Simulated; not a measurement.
# Cr2Si4, PBE with spin-orbit coupling: a self-consistent calculation at fixed positions

Program: an electronic-structure code (development build), plane waves with its own PAW datasets. The cell is a known structure type with other elements put in, at an estimated volume. It was generated, and needn't be a real material.

## Input

Lengths are in Å, energies in eV and positions fractional. Keys for the starting density, mixing and convergence are left out.

```yaml
crystal:
  lattice:
    - [-4.01872844, 2.33317658, 0.0]
    - [0.0, 2.33317658, 4.15681817]
    - [4.01872844, 2.33317658, 0.0]
  atoms:
    - { symbol: Cr, position: [0.0, 0.0, 0.0], spin: 3, spin_axis: [0.86481, 0.50209, 0.0] }
    - { symbol: Cr, position: [0.75, 0.5, 0.25], spin: 3, spin_axis: [0.86481, 0.50209, 0.0] }
    - { symbol: Si, position: [0.66328, 0.0, 0.33672] }
    - { symbol: Si, position: [0.33672, 0.0, 0.66328] }
    - { symbol: Si, position: [0.08672, 0.5, 0.91328] }
    - { symbol: Si, position: [0.41328, 0.5, 0.58672] }
kpoints:
  mp_grid: { grid: [5, 4, 5], shift: [0.0, 0.5, 0.0] }
magnetization:
  noncollinear: true
  spin_orbit: true
scf:
  occupations: { method: fermi_dirac }
hamiltonian:
  pseudopotentials: { kind: paw_fr }
  xc: pbe
basis:
  ecutwfc: 420
```

## Result

- Free energy: -9300.4562 eV per cell, -1550.0760 eV per atom (its zero depends on the PAW datasets)
- Energy extrapolated to zero smearing: -9300.4337 eV per cell
- Valence electrons: 44
- k-points at the start of the run: 50
- Spin: spinor wavefunctions, with every site's spin moment under 0.01 μB

Electrons near each atom are the smooth valence density's integral over a sphere (radii in Å: Cr 1.40, Si 1.40). The spheres may overlap, only waves up to 11 Å⁻¹ are summed, and the values aren't ionic charges.

| Atom | Electrons |
|---|---|
| Cr 1 | 13.72 |
| Cr 2 | 13.72 |
| Si 3 | 3.68 |
| Si 4 | 3.68 |
| Si 5 | 3.68 |
| Si 6 | 3.68 |

Long-wave Fourier components of the smooth valence density, as the integral over the cell of the density times exp(-iG·r), in electrons:

| h k l | d, Å | Re | Im |
|---|---|---|---|
| 0 0 1 | 3.630 | 8.84 | -8.84 |
| 0 1 1 | 3.630 | 8.84 | 8.84 |
| 1 0 0 | 3.630 | 8.84 | 8.84 |
| 1 1 0 | 3.630 | 8.84 | -8.84 |
| 1 1 -1 | 2.889 | 16.6 | 0.00 |
| 1 -1 -1 | 2.889 | 16.6 | 0.00 |
| 0 1 -1 | 2.284 | 7.23 | -7.23 |
| 0 2 1 | 2.284 | 7.23 | -7.23 |
| 1 2 0 | 2.284 | 7.23 | 7.23 |
| 1 -1 0 | 2.284 | 7.23 | -7.23 |
| 1 0 -2 | 2.238 | 7.92 | -7.92 |
| 1 -1 -2 | 2.238 | 7.92 | 7.92 |
| 2 0 -1 | 2.238 | 7.92 | -7.92 |
| 2 1 -1 | 2.238 | 7.92 | 7.92 |

This state isn't known to be the ground state.
